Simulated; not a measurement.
# Mn4H2, PBE: a self-consistent calculation at fixed positions

Program: an electronic-structure code (development build), plane waves with its own PAW datasets. The cell is a known structure type with other elements put in, then strained and with its atoms displaced. It was generated, and needn't be a real material.

## Input

Lengths are in Å, energies in eV and positions fractional. Keys for the starting density, mixing and convergence are left out.

```yaml
crystal:
  lattice:
    - [-0.002019, 3.933123, 0.000402]
    - [3.929216, -0.002019, 0.001976]
    - [1.961717, 1.965169, -3.741227]
  atoms:
    - { symbol: Mn, position: [0.240131, 0.309139, 0.500083] }
    - { symbol: Mn, position: [0.059038, 0.526241, 0.928365] }
    - { symbol: Mn, position: [0.481668, 0.94791, 0.055265] }
    - { symbol: Mn, position: [0.734668, 0.72038, 0.481756] }
    - { symbol: H, position: [0.985736, 0.988911, 0.997762] }
    - { symbol: H, position: [0.755848, 0.225971, 0.537573] }
kpoints:
  mp_grid: { grid: [5, 5, 5], shift: [0.5, 0.0, 0.5] }
magnetization:
  spin_polarized: false
scf:
  occupations: { method: fermi_dirac }
  lower_state_search: "off"
hamiltonian:
  pseudopotentials: { kind: paw }
  xc: pbe
basis:
  ecutwfc: 420
```

## Result

- Free energy: -15625.1525 eV per cell, -2604.1921 eV per atom (its zero depends on the PAW datasets)
- Energy extrapolated to zero smearing: -15625.0226 eV per cell
- Valence electrons: 62
- k-points at the start of the run: 63
- Spin: not polarised

Electrons near each atom are the smooth valence density's integral over a sphere (radii in Å: Mn 1.40, H 0.66). The spheres may overlap, only waves up to 11 Å⁻¹ are summed, and the values aren't ionic charges.

| Atom | Electrons |
|---|---|
| Mn 1 | 14.80 |
| Mn 2 | 14.60 |
| Mn 3 | 14.67 |
| Mn 4 | 14.77 |
| H 5 | 0.69 |
| H 6 | 0.65 |

Long-wave Fourier components of the smooth valence density, as its integral over the cell times exp(-iG·r), in electrons:

| h k l | d, Å | Re | Im |
|---|---|---|---|
| 0 0 1 | 3.742 | -1.78 | -0.05 |
| 1 0 0 | 3.482 | -0.40 | -4.71 |
| 1 0 1 | 3.481 | 2.42 | 3.16 |
| 0 1 0 | 3.480 | -5.93 | 5.49 |
| 0 1 1 | 3.478 | 8.72 | -2.96 |
| 1 -1 0 | 2.781 | -0.51 | 7.59 |
| 1 1 1 | 2.778 | -1.17 | 0.90 |
| 1 -1 1 | 2.233 | -29.9 | -1.47 |
| 1 1 0 | 2.232 | -29.4 | 1.02 |
| 1 -1 -1 | 2.232 | -29.4 | 2.17 |
| 1 1 2 | 2.230 | -29.9 | -2.50 |
| 0 1 -1 | 2.107 | 3.36 | 9.35 |
| 1 0 -1 | 2.107 | -1.85 | -9.65 |
| 1 0 2 | 2.107 | -1.20 | 8.30 |

This state isn't known to be the ground state.
